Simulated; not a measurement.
# Bi2O2I2, PBE: a self-consistent calculation at fixed positions

Program: an electronic-structure code (development build), plane waves with its own PAW datasets. The cell matches entry 4341500 of the Crystallography Open Database, at 1.035 times its volume per atom.

## Input

Lengths are in Å, energies in eV and positions fractional. Keys for the starting density, mixing and convergence are left out.

```yaml
crystal:
  lattice:
    - [4.0397721, 0.0, 0.0]
    - [0.0, 4.0397721, 0.0]
    - [0.0, 0.0, 9.25979984]
  atoms:
    - { symbol: Bi, position: [0.25, 0.25, 0.13358] }
    - { symbol: Bi, position: [0.75, 0.75, 0.86642] }
    - { symbol: O, position: [0.25, 0.75, 0.0] }
    - { symbol: O, position: [0.75, 0.25, 0.0] }
    - { symbol: I, position: [0.25, 0.25, 0.66586] }
    - { symbol: I, position: [0.75, 0.75, 0.33414] }
kpoints:
  mp_grid: { grid: [5, 5, 2], shift: [0.5, 0.5, 0.5] }
magnetization:
  spin_polarized: true
scf:
  occupations: { method: cold, width: 0.2757 }
hamiltonian:
  pseudopotentials: { kind: paw }
  xc: pbe
total_charge: -1
basis:
  ecutwfc: 420
```

## Result

- Free energy: -40944.1664 eV per cell, -6824.0277 eV per atom (its zero depends on the PAW datasets)
- Energy extrapolated to zero smearing: -40944.1627 eV per cell
- Valence electrons: 77
- k-points at the start of the run: 6
- Spin: collinear, with every site's spin moment under 0.01 μB

Electrons near each atom are the smooth valence density's integral over a sphere (radii in Å: Bi 1.40, O 0.95, I 1.40). The spheres may overlap, only waves up to 11 Å⁻¹ are summed, and the values aren't ionic charges.

| Atom | Electrons |
|---|---|
| Bi 1 | 12.72 |
| Bi 2 | 12.72 |
| O 3 | 5.62 |
| O 4 | 5.62 |
| I 5 | 15.18 |
| I 6 | 15.18 |

Long-wave Fourier components of the smooth valence density, as its integral over the cell times exp(-iG·r), in electrons:

| h k l | d, Å | Re | Im |
|---|---|---|---|
| 0 0 1 | 9.260 | 13.9 | 0.00 |
| 0 0 2 | 4.630 | -4.86 | 0.00 |
| 0 1 1 | 3.703 | 6.40 | 0.00 |
| 0 1 -1 | 3.703 | -6.40 | 0.00 |
| 1 0 1 | 3.703 | 6.40 | 0.00 |
| 1 0 -1 | 3.703 | -6.40 | 0.00 |
| 0 0 3 | 3.087 | 16.7 | 0.00 |
| 0 1 2 | 3.044 | -33.7 | 0.00 |
| 0 1 -2 | 3.044 | 33.7 | 0.00 |
| 1 0 2 | 3.044 | -33.7 | 0.00 |
| 1 0 -2 | 3.044 | 33.7 | 0.00 |
| 1 1 0 | 2.857 | -25.6 | 0.00 |
| 1 -1 0 | 2.857 | 25.6 | 0.00 |
| 1 1 1 | 2.730 | 8.32 | 0.00 |

This state isn't known to be the ground state.
